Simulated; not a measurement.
# Ir2B2O6, PBE: a self-consistent calculation at fixed positions

Program: an electronic-structure code (development build), plane waves with its own PAW datasets. The cell is a known structure type with other elements put in, then strained and with its atoms displaced. It was generated, and needn't be a real material.

## Input

Lengths are in Å, energies in eV and positions fractional. Keys for the starting density, mixing and convergence are left out.

```yaml
crystal:
  lattice:
    - [4.566518, 0.026961, 0.074823]
    - [-2.25991, 3.938603, -0.023691]
    - [-2.198677, 1.320142, 4.648159]
  atoms:
    - { symbol: Ir, position: [0.001765, 0.999197, 0.002926] }
    - { symbol: Ir, position: [0.501844, 0.501262, 0.503716] }
    - { symbol: B, position: [0.25707, 0.7485, 0.752011] }
    - { symbol: B, position: [0.74908, 0.250813, 0.247089] }
    - { symbol: O, position: [0.938341, 0.751988, 0.747059] }
    - { symbol: O, position: [0.240789, 0.434691, 0.750808] }
    - { symbol: O, position: [0.564122, 0.062436, 0.748665] }
    - { symbol: O, position: [0.057354, 0.249255, 0.251999] }
    - { symbol: O, position: [0.750884, 0.558904, 0.252143] }
    - { symbol: O, position: [0.436199, 0.935374, 0.251324] }
kpoints:
  mp_grid: { grid: [5, 5, 4], shift: [0.5, 0.5, 0.0] }
magnetization:
  spin_polarized: false
scf:
  occupations: { method: fermi_dirac }
  lower_state_search: "off"
hamiltonian:
  pseudopotentials: { kind: paw }
  xc: pbe
basis:
  ecutwfc: 420
```

## Result

- Free energy: -27584.2844 eV per cell, -2758.4284 eV per atom (its zero depends on the PAW datasets)
- Energy extrapolated to zero smearing: -27584.2843 eV per cell
- Valence electrons: 76
- k-points at the start of the run: 51
- Spin: not polarised

Electrons near each atom are the smooth valence density's integral over a sphere (radii in Å: Ir 1.40, B 1.15, O 0.95). The spheres may overlap, only waves up to 11 Å⁻¹ are summed, and the values aren't ionic charges.

| Atom | Electrons |
|---|---|
| Ir 1 | 16.95 |
| Ir 2 | 16.91 |
| B 3 | 4.79 |
| B 4 | 4.86 |
| O 5 | 5.95 |
| O 6 | 6.02 |
| O 7 | 5.95 |
| O 8 | 5.97 |
| O 9 | 6.00 |
| O 10 | 5.95 |

Long-wave Fourier components of the smooth valence density, as its integral over the cell times exp(-iG·r), in electrons:

| h k l | d, Å | Re | Im |
|---|---|---|---|
| 0 0 1 | 4.679 | -0.24 | 0.06 |
| 1 0 0 | 3.855 | 0.35 | 0.16 |
| 0 1 0 | 3.797 | 0.04 | 0.03 |
| 1 -1 -1 | 3.763 | 0.17 | -0.20 |
| 1 -1 0 | 3.468 | 16.8 | 0.00 |
| 0 1 1 | 3.453 | 17.1 | -0.43 |
| 1 0 -1 | 3.411 | 16.8 | -0.03 |
| 1 0 1 | 2.673 | 21.5 | -0.52 |
| 0 1 -1 | 2.615 | 20.8 | 0.17 |
| 1 -1 -2 | 2.587 | 21.1 | 0.33 |
| 0 0 2 | 2.340 | -8.45 | -0.55 |
| 1 -1 1 | 2.312 | -0.16 | 0.11 |
| 0 1 2 | 2.296 | 0.14 | 0.14 |
| 1 1 0 | 2.293 | 5.27 | -0.40 |

This state isn't known to be the ground state.
